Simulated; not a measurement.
# Si4Lu2Rh4, a composed functional: a self-consistent calculation at fixed positions

Program: an electronic-structure code (development build), plane waves with its own PAW datasets. The cell is strained, with displaced atoms. It was generated, and needn't be a real material.

## Input

Lengths are in Å, energies in eV and positions fractional. Keys for the starting density, mixing and convergence are left out.

```yaml
crystal:
  lattice:
    - [-2.042854, 1.997658, 5.08583]
    - [4.090817, 0.008892, -0.001542]
    - [0.017783, 8.162531, -0.06279]
  atoms:
    - { symbol: Si, position: [0.722903, 0.350473, 0.33126] }
    - { symbol: Si, position: [0.742952, 0.375091, 0.819782] }
    - { symbol: Si, position: [0.290066, 0.643775, 0.198404] }
    - { symbol: Si, position: [0.279305, 0.678703, 0.702114] }
    - { symbol: Lu, position: [0.973023, 0.984847, 0.027377] }
    - { symbol: Lu, position: [0.980559, 0.017752, 0.509323] }
    - { symbol: Rh, position: [0.472568, 0.258791, 0.616707] }
    - { symbol: Rh, position: [0.492218, 0.261218, 0.122223] }
    - { symbol: Rh, position: [0.500703, 0.782797, 0.890232] }
    - { symbol: Rh, position: [0.502934, 0.740757, 0.367124] }
kpoints:
  mp_grid: { grid: [4, 5, 3], shift: [0.5, 0.5, 0.5] }
magnetization:
  spin_polarized: false
scf:
  occupations: { method: fermi_dirac }
  lower_state_search: "off"
hamiltonian:
  pseudopotentials: { kind: paw }
  xc:
    exchange: { pbe: { weight: 1.0, kappa: 0.801, mu: 0.2049 } }
    correlation: pbesol
basis:
  ecutwfc: 420
```

## Result

- Free energy: -57606.1280 eV per cell, -5760.6128 eV per atom (its zero depends on the PAW datasets)
- Energy extrapolated to zero smearing: -57606.0377 eV per cell
- Valence electrons: 134
- k-points at the start of the run: 30
- Spin: not polarised

Electrons near each atom are the smooth valence density's integral over a sphere (radii in Å: Si 1.40, Lu 1.40, Rh 1.40). The spheres may overlap, only waves up to 11 Å⁻¹ are summed, and the values aren't ionic charges.

| Atom | Electrons |
|---|---|
| Si 1 | 3.97 |
| Si 2 | 3.72 |
| Si 3 | 4.32 |
| Si 4 | 3.92 |
| Lu 5 | 22.75 |
| Lu 6 | 22.74 |
| Rh 7 | 16.68 |
| Rh 8 | 16.70 |
| Rh 9 | 16.66 |
| Rh 10 | 16.79 |

Long-wave Fourier components of the smooth valence density, as its integral over the cell times exp(-iG·r), in electrons:

| h k l | d, Å | Re | Im |
|---|---|---|---|
| 0 0 1 | 7.618 | 0.77 | -4.54 |
| 1 0 1 | 5.186 | 0.15 | 2.06 |
| 1 0 0 | 5.100 | -16.5 | 3.47 |
| 0 0 2 | 3.809 | 35.2 | -8.18 |
| 1 -1 0 | 3.798 | 35.7 | 5.90 |
| 0 1 0 | 3.796 | 34.4 | -0.25 |
| 1 0 2 | 3.769 | 28.1 | -2.60 |
| 1 0 -1 | 3.672 | -2.91 | 1.83 |
| 0 1 1 | 3.601 | 3.22 | 5.64 |
| 1 -1 1 | 3.590 | -1.80 | -5.51 |
| 1 -1 -1 | 3.235 | -4.17 | 2.08 |
| 0 1 -1 | 3.225 | 0.60 | 4.85 |
| 0 1 2 | 2.895 | -4.47 | -6.65 |
| 1 -1 2 | 2.883 | -4.39 | -8.51 |

This state isn't known to be the ground state.
